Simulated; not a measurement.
# Be4C2, LC-ωPBE: a self-consistent calculation at fixed positions

Program: an electronic-structure code (development build), plane waves with its own PAW datasets. The cell is strained, with displaced atoms. It was generated, and needn't be a real material.

## Input

Lengths are in Å, energies in eV and positions fractional. Keys for the starting density, mixing and convergence are left out.

```yaml
crystal:
  lattice:
    - [-4.367033, 2.272716, 2.178891]
    - [2.18822, 0.027399, 2.160899]
    - [2.169526, 2.198641, 0.046093]
  atoms:
    - { symbol: Be, position: [0.097292, 0.324137, 0.384059] }
    - { symbol: Be, position: [0.650188, 0.872325, 0.933632] }
    - { symbol: Be, position: [0.349121, 0.171929, 0.070971] }
    - { symbol: Be, position: [0.840126, 0.578932, 0.64122] }
    - { symbol: C, position: [0.980083, 0.020281, 0.014834] }
    - { symbol: C, position: [0.476739, 0.512886, 0.517765] }
kpoints:
  mp_grid: { grid: [2, 5, 5], shift: [0, 0, 0] }
magnetization:
  spin_polarized: false
scf:
  occupations: { method: fermi_dirac, width: 0.0149 }
hamiltonian:
  pseudopotentials: { kind: paw }
  xc: lc_wpbe
basis:
  ecutwfc: 420
```

## Result

The hybrid ran on the mesh above. Its free energy and density were then corrected to a 4×7×7 mesh, by adding the change that a PBE run showed between the two meshes.

- Free energy: -876.1981 eV per cell, -146.0330 eV per atom (its zero depends on the PAW datasets)
- Valence electrons: 16
- k-points at the start of the run: 26
- Spin: not polarised

Electrons near each atom are the smooth valence density's integral over a sphere (radii in Å: Be 1.31, C 1.06). The spheres may overlap, only waves up to 11 Å⁻¹ are summed, and the values aren't ionic charges.

| Atom | Electrons |
|---|---|
| Be 1 | 3.08 |
| Be 2 | 3.19 |
| Be 3 | 3.07 |
| Be 4 | 3.22 |
| C 5 | 4.27 |
| C 6 | 4.11 |

Long-wave Fourier components of the smooth valence density, as its integral over the cell times exp(-iG·r), in electrons:

| h k l | d, Å | Re | Im |
|---|---|---|---|
| 1 0 0 | 5.104 | 0.19 | 0.28 |
| 1 -1 -1 | 2.636 | -0.05 | 0.19 |
| 0 0 1 | 2.619 | 0.20 | 0.12 |
| 0 1 0 | 2.588 | -0.03 | -0.37 |
| 2 0 0 | 2.552 | 3.73 | 1.13 |
| 0 1 1 | 2.545 | 4.20 | -0.93 |
| 1 -1 0 | 2.503 | 4.16 | 1.02 |
| 1 0 -1 | 2.474 | 3.71 | 0.96 |
| 1 0 1 | 2.209 | 2.50 | 0.06 |
| 2 -1 -1 | 2.181 | 2.01 | 1.41 |
| 1 1 0 | 2.153 | 2.40 | -0.05 |
| 1 1 1 | 2.034 | -0.03 | 0.06 |
| 2 -1 0 | 2.013 | -0.02 | 0.04 |
| 2 0 -1 | 1.970 | 0.14 | 0.04 |

This state isn't known to be the ground state.
